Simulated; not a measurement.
# Ge2Fe2Dy, PBE: a self-consistent calculation at fixed positions

Program: an electronic-structure code (development build), plane waves with its own PAW datasets. The cell is a slab in vacuum. It was generated, and needn't be a real material.

## Input

Lengths are in Å, energies in eV and positions fractional. Keys for the starting density, mixing and convergence are left out.

```yaml
crystal:
  lattice:
    - [5.512735, 0.0, 0.0]
    - [-2.750601, 5.161915, 0.0]
    - [0.0, 0.0, 11.579731]
  atoms:
    - { symbol: Ge, position: [0.998317, 0.761997, 0.181246] }
    - { symbol: Ge, position: [0.239955, 0.23694, 0.179066] }
    - { symbol: Fe, position: [0.631719, 0.503506, 0.060138] }
    - { symbol: Fe, position: [0.127255, 0.50272, 0.062596] }
    - { symbol: Dy, position: [0.626254, 0.995874, 0.17735] }
kpoints:
  mp_grid: { grid: [4, 4, 1], shift: [0.0, 0.0, 0.0] }
magnetization:
  spin_polarized: false
scf:
  occupations: { method: fermi_dirac }
  lower_state_search: "off"
hamiltonian:
  pseudopotentials: { kind: paw }
  xc: pbe
basis:
  ecutwfc: 420
```

## Result

- Free energy: -28147.9084 eV per cell, -5629.5817 eV per atom (its zero depends on the PAW datasets)
- Energy extrapolated to zero smearing: -28147.3421 eV per cell
- Valence electrons: 80
- k-points at the start of the run: 10
- Spin: not polarised

Electrons near each atom are the smooth valence density's integral over a sphere (radii in Å: Ge 1.40, Fe 1.40, Dy 1.40). The spheres may overlap, only waves up to 11 Å⁻¹ are summed, and the values aren't ionic charges.

| Atom | Electrons |
|---|---|
| Ge 1 | 13.07 |
| Ge 2 | 13.05 |
| Fe 3 | 15.41 |
| Fe 4 | 15.42 |
| Dy 5 | 17.84 |

Long-wave Fourier components of the smooth valence density, as its integral over the cell times exp(-iG·r), in electrons:

| h k l | d, Å | Re | Im |
|---|---|---|---|
| 0 0 1 | 11.580 | 49.0 | -53.5 |
| 0 0 2 | 5.790 | -5.72 | -53.1 |
| 0 1 0 | 5.162 | -9.85 | 0.99 |
| 1 0 0 | 4.865 | 1.68 | -0.02 |
| 1 -1 0 | 4.861 | 1.73 | -0.56 |
| 0 1 1 | 4.715 | -16.9 | -4.97 |
| 0 1 -1 | 4.715 | -18.2 | 6.05 |
| 1 0 1 | 4.485 | 0.11 | -1.26 |
| 1 0 -1 | 4.485 | 0.85 | 1.94 |
| 1 -1 1 | 4.482 | 0.12 | -1.67 |
| 1 -1 -1 | 4.482 | 0.89 | 1.49 |
| 0 0 3 | 3.860 | -25.7 | -15.4 |
| 0 1 2 | 3.853 | -27.9 | 5.00 |
| 0 1 -2 | 3.853 | -28.9 | -5.21 |

This state isn't known to be the ground state.
